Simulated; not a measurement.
# Bi2O2F2Nb3Mn3Ge3, RPBE: a self-consistent calculation at fixed positions

Program: an electronic-structure code (development build), plane waves with its own PAW datasets. The cell is a stack of two films. It was generated, and needn't be a real material.

## Input

Lengths are in Å, energies in eV and positions fractional. Keys for the starting density, mixing and convergence are left out.

```yaml
crystal:
  lattice:
    - [3.906489, -0.026004, -0.115523]
    - [-0.04498, 6.614642, -0.092862]
    - [-0.330495, -0.153583, 10.661839]
  atoms:
    - { symbol: Bi, position: [0.023048, 0.646316, 0.263329] }
    - { symbol: Bi, position: [0.495295, 0.232437, 0.086548] }
    - { symbol: O, position: [0.532236, 0.432962, 0.266564] }
    - { symbol: O, position: [0.010182, 0.430249, 0.086756] }
    - { symbol: F, position: [0.016872, 0.077897, 0.257251] }
    - { symbol: F, position: [0.514236, 0.783251, 0.088264] }
    - { symbol: Nb, position: [0.453658, 0.304649, 0.674263] }
    - { symbol: Nb, position: [0.43958, 0.922549, 0.902025] }
    - { symbol: Nb, position: [0.461876, 0.920712, 0.448708] }
    - { symbol: Mn, position: [0.958805, 0.98238, 0.674488] }
    - { symbol: Mn, position: [0.955077, 0.590292, 0.54552] }
    - { symbol: Mn, position: [0.944741, 0.588025, 0.816216] }
    - { symbol: Ge, position: [0.942329, 0.217647, 0.493627] }
    - { symbol: Ge, position: [0.974684, 0.220194, 0.85974] }
    - { symbol: Ge, position: [0.471941, 0.720214, 0.678927] }
kpoints:
  mp_grid: { grid: [5, 3, 2], shift: [0.0, 0.5, 0.5] }
magnetization:
  spin_polarized: false
scf:
  occupations: { method: gaussian, width: 0.1356 }
  lower_state_search: "off"
hamiltonian:
  pseudopotentials: { kind: paw }
  xc: rpbe
basis:
  ecutwfc: 420
```

## Result

- Free energy: -65865.9503 eV per cell, -4391.0634 eV per atom (its zero depends on the PAW datasets)
- Energy extrapolated to zero smearing: -65865.8667 eV per cell
- Valence electrons: 182
- k-points at the start of the run: 15
- Spin: not polarised

Electrons near each atom are the smooth valence density's integral over a sphere (radii in Å: Bi 1.40, O 0.95, F 0.96, Nb 1.40, Mn 1.40, Ge 1.40). The spheres may overlap, only waves up to 11 Å⁻¹ are summed, and the values aren't ionic charges.

| Atom | Electrons |
|---|---|
| Bi 1 | 12.59 |
| Bi 2 | 12.65 |
| O 3 | 5.51 |
| O 4 | 5.54 |
| F 5 | 6.62 |
| F 6 | 6.66 |
| Nb 7 | 11.10 |
| Nb 8 | 11.13 |
| Nb 9 | 11.00 |
| Mn 10 | 14.54 |
| Mn 11 | 14.34 |
| Mn 12 | 14.26 |
| Ge 13 | 13.02 |
| Ge 14 | 13.11 |
| Ge 15 | 13.28 |

Long-wave Fourier components of the smooth valence density, as its integral over the cell times exp(-iG·r), in electrons:

| h k l | d, Å | Re | Im |
|---|---|---|---|
| 0 0 1 | 10.644 | -11.9 | 25.7 |
| 0 1 0 | 6.612 | -0.62 | -0.26 |
| 0 1 -1 | 5.691 | 3.54 | -14.1 |
| 0 1 1 | 5.545 | -4.66 | -3.99 |
| 0 0 2 | 5.322 | -10.3 | -14.7 |
| 0 1 -2 | 4.206 | 8.80 | -19.0 |
| 0 1 2 | 4.088 | 10.2 | -4.88 |
| 1 0 0 | 3.901 | 20.1 | 5.35 |
| 1 0 -1 | 3.737 | -10.3 | -11.8 |
| 1 0 1 | 3.593 | -18.8 | 3.20 |
| 0 0 3 | 3.548 | -12.4 | 4.09 |
| 1 -1 0 | 3.382 | -17.3 | 4.49 |
| 1 1 0 | 3.338 | -10.5 | -14.9 |
| 0 2 0 | 3.306 | -12.1 | -17.4 |

This state isn't known to be the ground state.
